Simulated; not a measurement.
# In8O2, PBE: a self-consistent calculation at fixed positions

Program: an electronic-structure code (development build), plane waves with its own PAW datasets. The cell is disordered. It was generated, and needn't be a real material.

## Input

Lengths are in Å, energies in eV and positions fractional. Keys for the starting density, mixing and convergence are left out.

```yaml
crystal:
  lattice:
    - [6.502246, 0.129265, 0.12878]
    - [-0.770022, 5.027088, 0.890271]
    - [0.257177, -0.339026, 7.095584]
  atoms:
    - { symbol: In, position: [0.04419, 0.98408, 0.175408] }
    - { symbol: In, position: [0.857861, 0.966784, 0.64647] }
    - { symbol: In, position: [0.830866, 0.444653, 0.35643] }
    - { symbol: In, position: [0.349373, 0.716843, 0.917897] }
    - { symbol: In, position: [0.230801, 0.655698, 0.506709] }
    - { symbol: In, position: [0.605049, 0.1019, 0.104606] }
    - { symbol: In, position: [0.938598, 0.44602, 0.855688] }
    - { symbol: In, position: [0.521711, 0.31719, 0.704001] }
    - { symbol: O, position: [0.510212, 0.618566, 0.232778] }
    - { symbol: O, position: [0.437085, 0.097825, 0.42407] }
kpoints:
  mp_grid: { grid: [3, 4, 3], shift: [0.5, 0.5, 0.5] }
magnetization:
  spin_polarized: false
scf:
  occupations: { method: fermi_dirac }
  lower_state_search: "off"
hamiltonian:
  pseudopotentials: { kind: paw }
  xc: pbe
basis:
  ecutwfc: 420
```

## Result

- Free energy: -45913.2877 eV per cell, -4591.3288 eV per atom (its zero depends on the PAW datasets)
- Energy extrapolated to zero smearing: -45913.2044 eV per cell
- Valence electrons: 116
- k-points at the start of the run: 18
- Spin: not polarised

Electrons near each atom are the smooth valence density's integral over a sphere (radii in Å: In 1.40, O 0.95). The spheres may overlap, only waves up to 11 Å⁻¹ are summed, and the values aren't ionic charges.

| Atom | Electrons |
|---|---|
| In 1 | 11.38 |
| In 2 | 11.40 |
| In 3 | 11.40 |
| In 4 | 11.40 |
| In 5 | 11.35 |
| In 6 | 11.37 |
| In 7 | 11.48 |
| In 8 | 11.43 |
| O 9 | 5.41 |
| O 10 | 5.42 |

Long-wave Fourier components of the smooth valence density, as its integral over the cell times exp(-iG·r), in electrons:

| h k l | d, Å | Re | Im |
|---|---|---|---|
| 0 0 1 | 7.039 | -1.98 | 0.71 |
| 1 0 0 | 6.436 | -2.43 | 6.05 |
| 0 1 0 | 5.079 | -2.55 | -0.18 |
| 1 0 1 | 4.928 | -1.22 | 0.08 |
| 1 0 -1 | 4.590 | -4.08 | 0.12 |
| 0 1 1 | 4.396 | 6.63 | -8.54 |
| 1 -1 0 | 4.276 | -21.1 | -2.90 |
| 0 1 -1 | 3.889 | 3.62 | 9.00 |
| 1 -1 -1 | 3.757 | 1.56 | 8.66 |
| 1 1 0 | 3.750 | 20.5 | 7.55 |
| 1 -1 1 | 3.560 | -9.20 | 4.86 |
| 0 0 2 | 3.519 | -5.40 | -1.78 |
| 1 1 1 | 3.515 | -12.7 | -8.68 |
| 2 0 0 | 3.218 | 14.0 | 14.5 |

This state isn't known to be the ground state.
